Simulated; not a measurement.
# SnF6Zn, HSE06: a self-consistent calculation at fixed positions

Program: an electronic-structure code (development build), plane waves with its own PAW datasets. The cell is a known structure type with other elements put in, at an estimated volume. It was generated, and needn't be a real material.

## Input

Lengths are in Å, energies in eV and positions fractional. Keys for the starting density, mixing and convergence are left out.

```yaml
crystal:
  lattice:
    - [2.544058, 4.406436, 0.0]
    - [-2.544058, 4.406436, 0.0]
    - [0.0, -2.937621, 4.606328]
  atoms:
    - { symbol: Sn, position: [0.5, 0.5, 0.5] }
    - { symbol: F, position: [0.239, 0.619, 0.76] }
    - { symbol: F, position: [0.902, 0.239, 0.76] }
    - { symbol: F, position: [0.619, 0.902, 0.76] }
    - { symbol: F, position: [0.761, 0.381, 0.24] }
    - { symbol: F, position: [0.098, 0.761, 0.24] }
    - { symbol: F, position: [0.381, 0.098, 0.24] }
    - { symbol: Zn, position: [0.0, 0.0, 0.0] }
kpoints:
  mp_grid: { grid: [3, 3, 2], shift: [0, 0, 0] }
magnetization:
  spin_polarized: false
scf:
  occupations: { method: fermi_dirac }
hamiltonian:
  pseudopotentials: { kind: paw }
  xc: hse06
basis:
  ecutwfc: 420
```

## Result

The hybrid ran on the mesh above. Its free energy and density were then corrected to a 4×4×4 mesh, by adding the change that a PBE run showed between the two meshes.

- Free energy: -14198.4347 eV per cell, -1774.8043 eV per atom (its zero depends on the PAW datasets)
- Valence electrons: 68
- k-points at the start of the run: 10
- Spin: not polarised

Electrons near each atom are the smooth valence density's integral over a sphere (radii in Å: Sn 1.40, F 0.96, Zn 1.40). The spheres may overlap, only waves up to 11 Å⁻¹ are summed, and the values aren't ionic charges.

| Atom | Electrons |
|---|---|
| Sn 1 | 12.21 |
| F 2 | 6.76 |
| F 3 | 6.76 |
| F 4 | 6.76 |
| F 5 | 6.76 |
| F 6 | 6.76 |
| F 7 | 6.76 |
| Zn 8 | 12.24 |

Long-wave Fourier components of the smooth valence density, as its integral over the cell times exp(-iG·r), in electrons:

| h k l | d, Å | Re | Im |
|---|---|---|---|
| 0 0 1 | 4.606 | 1.98 | 0.00 |
| 0 1 0 | 4.198 | 1.66 | 0.00 |
| 1 0 0 | 4.198 | 1.66 | 0.00 |
| 1 1 -1 | 4.198 | 1.66 | 0.00 |
| 0 1 -1 | 3.715 | 21.6 | 0.00 |
| 1 0 -1 | 3.715 | 21.6 | 0.00 |
| 1 1 0 | 3.715 | 21.6 | 0.00 |
| 0 1 1 | 2.719 | 12.7 | 0.00 |
| 1 0 1 | 2.719 | 12.7 | 0.00 |
| 1 1 -2 | 2.719 | 12.7 | 0.00 |
| 1 2 -1 | 2.544 | 0.23 | 0.00 |
| 2 1 -1 | 2.544 | 0.23 | 0.00 |
| 1 -1 0 | 2.544 | 0.23 | 0.00 |
| 0 1 -2 | 2.341 | -0.20 | 0.00 |

This state isn't known to be the ground state.
